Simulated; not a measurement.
# Ge2CuSc, LDA: a self-consistent calculation at fixed positions

Program: an electronic-structure code (development build), plane waves with its own PAW datasets. The cell is a known structure type with other elements put in, then strained and with its atoms displaced. It was generated, and needn't be a real material.

## Input

Lengths are in Å, energies in eV and positions fractional. Keys for the starting density, mixing and convergence are left out.

```yaml
crystal:
  lattice:
    - [1.779029, 3.063741, -0.065143]
    - [-1.867542, 3.114844, -0.040488]
    - [-0.040272, -0.099615, 5.907037]
  atoms:
    - { symbol: Ge, position: [0.340093, 0.339581, 0.767992] }
    - { symbol: Ge, position: [0.681826, 0.656033, 0.282667] }
    - { symbol: Cu, position: [0.355551, 0.347732, 0.446872] }
    - { symbol: Sc, position: [0.964876, 0.038023, 0.019781] }
kpoints:
  mp_grid: { grid: [6, 6, 3], shift: [0.5, 0.0, 0.5] }
magnetization:
  spin_polarized: false
scf:
  occupations: { method: methfessel_paxton, width: 0.0841 }
  lower_state_search: "off"
hamiltonian:
  pseudopotentials: { kind: paw }
  xc: lda
basis:
  ecutwfc: 420
```

## Result

- Free energy: -17074.3982 eV per cell, -4268.5995 eV per atom (its zero depends on the PAW datasets)
- Energy extrapolated to zero smearing: -17074.3979 eV per cell
- Valence electrons: 58
- k-points at the start of the run: 54
- Spin: not polarised

Electrons near each atom are the smooth valence density's integral over a sphere (radii in Å: Ge 1.40, Cu 1.40, Sc 1.40). The spheres may overlap, only waves up to 11 Å⁻¹ are summed, and the values aren't ionic charges.

| Atom | Electrons |
|---|---|
| Ge 1 | 13.68 |
| Ge 2 | 13.37 |
| Cu 3 | 19.46 |
| Sc 4 | 10.05 |

Long-wave Fourier components of the smooth valence density, as its integral over the cell times exp(-iG·r), in electrons:

| h k l | d, Å | Re | Im |
|---|---|---|---|
| 0 0 1 | 5.904 | -8.53 | -6.72 |
| 0 1 0 | 3.179 | -13.0 | -13.9 |
| 1 0 0 | 3.100 | -12.1 | -9.52 |
| 1 1 0 | 3.087 | -7.12 | 14.5 |
| 0 0 2 | 2.952 | -0.62 | 13.3 |
| 0 1 -1 | 2.805 | 2.46 | 4.93 |
| 0 1 1 | 2.793 | 25.3 | 9.03 |
| 1 0 -1 | 2.779 | 1.53 | 8.26 |
| 1 1 -1 | 2.775 | 21.9 | -11.6 |
| 1 0 1 | 2.712 | 26.1 | 9.93 |
| 1 1 1 | 2.698 | -1.47 | -8.71 |
| 1 1 -2 | 2.171 | 14.8 | 13.9 |
| 1 0 -2 | 2.170 | 0.77 | 1.24 |
| 0 1 -2 | 2.169 | 2.12 | -0.29 |

This state isn't known to be the ground state.
